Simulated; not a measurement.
# BrBi2O4Yb, PBE: a self-consistent calculation at fixed positions

Program: an electronic-structure code (development build), plane waves with its own PAW datasets. The cell is a slab in vacuum. It was generated, and needn't be a real material.

## Input

Lengths are in Å, energies in eV and positions fractional. Keys for the starting density, mixing and convergence are left out.

```yaml
crystal:
  lattice:
    - [3.884284, 0.0, 0.0]
    - [-0.044587, 3.952539, 0.0]
    - [0.0, 0.0, 21.556355]
  atoms:
    - { symbol: Br, position: [0.023544, 0.058791, 0.041085] }
    - { symbol: Bi, position: [0.491087, 0.556063, 0.130705] }
    - { symbol: Bi, position: [0.555235, 0.537812, 0.38151] }
    - { symbol: O, position: [0.534586, 0.973057, 0.200083] }
    - { symbol: O, position: [0.973872, 0.525709, 0.196562] }
    - { symbol: O, position: [0.502134, 0.970864, 0.338745] }
    - { symbol: O, position: [0.028059, 0.492025, 0.325855] }
    - { symbol: Yb, position: [0.981087, 0.988309, 0.265965] }
kpoints:
  mp_grid: { grid: [5, 5, 1], shift: [0.5, 0.0, 0.0] }
magnetization:
  spin_polarized: false
scf:
  occupations: { method: fermi_dirac }
  lower_state_search: "off"
hamiltonian:
  pseudopotentials: { kind: paw }
  xc: pbe
basis:
  ecutwfc: 420
```

## Result

- Free energy: -43642.9951 eV per cell, -5455.3744 eV per atom (its zero depends on the PAW datasets)
- Energy extrapolated to zero smearing: -43642.8594 eV per cell
- Valence electrons: 85
- k-points at the start of the run: 13
- Spin: not polarised

Electrons near each atom are the smooth valence density's integral over a sphere (radii in Å: Br 1.40, Bi 1.40, O 0.95, Yb 1.40). The spheres may overlap, only waves up to 11 Å⁻¹ are summed, and the values aren't ionic charges.

| Atom | Electrons |
|---|---|
| Br 1 | 5.98 |
| Bi 2 | 12.51 |
| Bi 3 | 12.92 |
| O 4 | 5.58 |
| O 5 | 5.55 |
| O 6 | 5.72 |
| O 7 | 5.64 |
| Yb 8 | 21.98 |

Long-wave Fourier components of the smooth valence density, as its integral over the cell times exp(-iG·r), in electrons:

| h k l | d, Å | Re | Im |
|---|---|---|---|
| 0 0 1 | 21.556 | 1.51 | -67.9 |
| 0 0 2 | 10.778 | -32.2 | 4.32 |
| 0 0 3 | 7.186 | 10.7 | 5.18 |
| 0 0 4 | 5.389 | -3.67 | -7.98 |
| 0 0 5 | 4.311 | 0.00 | 2.35 |
| 0 1 0 | 3.953 | 3.68 | 7.90 |
| 0 1 1 | 3.888 | 9.40 | -6.94 |
| 0 1 -1 | 3.888 | -4.85 | 5.32 |
| 1 0 0 | 3.884 | 3.64 | 5.48 |
| 1 0 1 | 3.822 | 7.73 | -8.91 |
| 1 0 -1 | 3.822 | -2.16 | 3.67 |
| 0 1 2 | 3.711 | -13.8 | -2.23 |
| 0 1 -2 | 3.711 | -14.7 | -6.18 |
| 1 0 2 | 3.654 | -17.7 | -1.85 |

This state isn't known to be the ground state.
